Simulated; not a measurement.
# F12Tb4, PBE: a self-consistent calculation at fixed positions

Program: an electronic-structure code (development build), plane waves with its own PAW datasets. The cell is strained, with displaced atoms. It was generated, and needn't be a real material.

## Input

Lengths are in Å, energies in eV and positions fractional. Keys for the starting density, mixing and convergence are left out.

```yaml
crystal:
  lattice:
    - [6.423076, 0.022739, -0.038445]
    - [0.024261, 6.826835, 0.018839]
    - [-0.025878, 0.011885, 4.329364]
  atoms:
    - { symbol: F, position: [0.510801, 0.273408, 0.56629] }
    - { symbol: F, position: [0.992365, 0.770108, 0.088888] }
    - { symbol: F, position: [0.020661, 0.268982, 0.954541] }
    - { symbol: F, position: [0.481149, 0.77123, 0.434901] }
    - { symbol: Tb, position: [0.383108, 0.238695, 0.058214] }
    - { symbol: Tb, position: [0.160451, 0.74571, 0.571804] }
    - { symbol: Tb, position: [0.860803, 0.235365, 0.449086] }
    - { symbol: Tb, position: [0.605356, 0.762395, 0.979946] }
    - { symbol: F, position: [0.195491, 0.081941, 0.37924] }
    - { symbol: F, position: [0.328843, 0.918995, 0.881312] }
    - { symbol: F, position: [0.663537, 0.41571, 0.1304] }
    - { symbol: F, position: [0.840922, 0.567502, 0.625554] }
    - { symbol: F, position: [0.843385, 0.925331, 0.597644] }
    - { symbol: F, position: [0.651813, 0.070187, 0.067766] }
    - { symbol: F, position: [0.342398, 0.575299, 0.879542] }
    - { symbol: F, position: [0.143894, 0.448748, 0.406832] }
kpoints:
  mp_grid: { grid: [3, 3, 4], shift: [0.0, 0.5, 0.0] }
magnetization:
  spin_polarized: false
scf:
  occupations: { method: fermi_dirac }
  lower_state_search: "off"
hamiltonian:
  pseudopotentials: { kind: paw }
  xc: pbe
basis:
  ecutwfc: 420
```

## Result

- Free energy: -49479.0154 eV per cell, -3092.4385 eV per atom (its zero depends on the PAW datasets)
- Energy extrapolated to zero smearing: -49477.4270 eV per cell
- Valence electrons: 160
- k-points at the start of the run: 19
- Spin: not polarised

Electrons near each atom are the smooth valence density's integral over a sphere (radii in Å: F 0.96, Tb 1.40). The spheres may overlap, only waves up to 11 Å⁻¹ are summed, and the values aren't ionic charges.

| Atom | Electrons |
|---|---|
| F 1 | 6.75 |
| F 2 | 6.70 |
| F 3 | 6.72 |
| F 4 | 6.79 |
| Tb 5 | 16.98 |
| Tb 6 | 17.03 |
| Tb 7 | 16.77 |
| Tb 8 | 16.96 |
| F 9 | 6.76 |
| F 10 | 6.83 |
| F 11 | 6.77 |
| F 12 | 6.71 |
| F 13 | 6.74 |
| F 14 | 6.82 |
| F 15 | 6.80 |
| F 16 | 6.75 |

Long-wave Fourier components of the smooth valence density, as the integral over the cell of the density times exp(-iG·r), in electrons:

| h k l | d, Å | Re | Im |
|---|---|---|---|
| 0 1 0 | 6.827 | 2.92 | 0.51 |
| 1 0 0 | 6.423 | -6.15 | -3.71 |
| 1 1 0 | 4.694 | 3.05 | -0.72 |
| 1 -1 0 | 4.661 | -8.63 | 1.73 |
| 0 0 1 | 4.329 | 0.77 | -1.42 |
| 0 1 1 | 3.665 | -17.3 | -1.67 |
| 0 1 -1 | 3.647 | 23.0 | 2.03 |
| 1 0 -1 | 3.610 | -34.6 | -0.47 |
| 1 0 1 | 3.570 | -27.3 | 2.08 |
| 0 2 0 | 3.413 | -44.5 | 2.93 |
| 2 0 0 | 3.211 | -0.94 | 1.82 |
| 1 -1 -1 | 3.192 | 21.8 | 3.75 |
| 1 1 -1 | 3.190 | -21.3 | -4.56 |
| 1 1 1 | 3.175 | -24.8 | 2.93 |

This state isn't known to be the ground state. Spin polarisation was switched off, and a magnetic state may lie much lower.
